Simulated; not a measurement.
# NaNbO3, r2SCAN with spin-orbit coupling: a self-consistent calculation at fixed positions

Program: an electronic-structure code (development build), plane waves with its own PAW datasets. The cell matches entry 1542168 of the Crystallography Open Database, at 0.949 times its volume per atom.

## Input

Lengths are in Å, energies in eV and positions fractional. Keys for the starting density, mixing and convergence are left out.

```yaml
crystal:
  lattice:
    - [3.872174, 0.0, 0.0]
    - [0.0, 3.872174, 0.0]
    - [0.0, 0.0, 3.872174]
  atoms:
    - { symbol: Na, position: [0.0, 0.0, 0.0] }
    - { symbol: Nb, position: [0.5, 0.5, 0.5], spin: 1, spin_axis: [0.0, 0.0, 1.0] }
    - { symbol: O, position: [0.5, 0.5, 0.0] }
    - { symbol: O, position: [0.0, 0.5, 0.5] }
    - { symbol: O, position: [0.5, 0.0, 0.5] }
kpoints:
  mp_grid: { grid: [5, 5, 5], shift: [0.0, 0.0, 0.0] }
magnetization:
  noncollinear: true
  spin_orbit: true
scf:
  occupations: { method: fermi_dirac }
hamiltonian:
  pseudopotentials: { kind: paw_fr }
  xc: r2scan
basis:
  ecutwfc: 500
```

## Result

- Free energy: -7758.0708 eV per cell, -1551.6142 eV per atom (its zero depends on the PAW datasets)
- Energy extrapolated to zero smearing: -7758.0708 eV per cell
- Valence electrons: 40
- k-points at the start of the run: 18
- Spin: spinor wavefunctions, with every site's spin moment under 0.01 μB

Electrons near each atom are the smooth valence density's integral over a sphere (radii in Å: Na 1.40, Nb 1.40, O 0.95). The spheres may overlap, only waves up to 11 Å⁻¹ are summed, and the values aren't ionic charges.

| Atom | Electrons |
|---|---|
| Na 1 | 8.24 |
| Nb 2 | 12.39 |
| O 3 | 5.85 |
| O 4 | 5.85 |
| O 5 | 5.85 |

Long-wave Fourier components of the smooth valence density, as its integral over the cell times exp(-iG·r), in electrons:

| h k l | d, Å | Re | Im |
|---|---|---|---|
| 0 0 1 | 3.872 | -6.14 | 0.00 |
| 0 1 0 | 3.872 | -6.14 | 0.00 |
| 1 0 0 | 3.872 | -6.14 | 0.00 |
| 0 1 1 | 2.738 | 8.05 | 0.00 |
| 0 1 -1 | 2.738 | 8.05 | 0.00 |
| 1 0 1 | 2.738 | 8.05 | 0.00 |
| 1 0 -1 | 2.738 | 8.05 | 0.00 |
| 1 1 0 | 2.738 | 8.05 | 0.00 |
| 1 -1 0 | 2.738 | 8.05 | 0.00 |
| 1 1 1 | 2.236 | 11.8 | 0.00 |
| 1 1 -1 | 2.236 | 11.8 | 0.00 |
| 1 -1 1 | 2.236 | 11.8 | 0.00 |
| 1 -1 -1 | 2.236 | 11.8 | 0.00 |
| 0 0 2 | 1.936 | 17.6 | 0.00 |

This state isn't known to be the ground state.
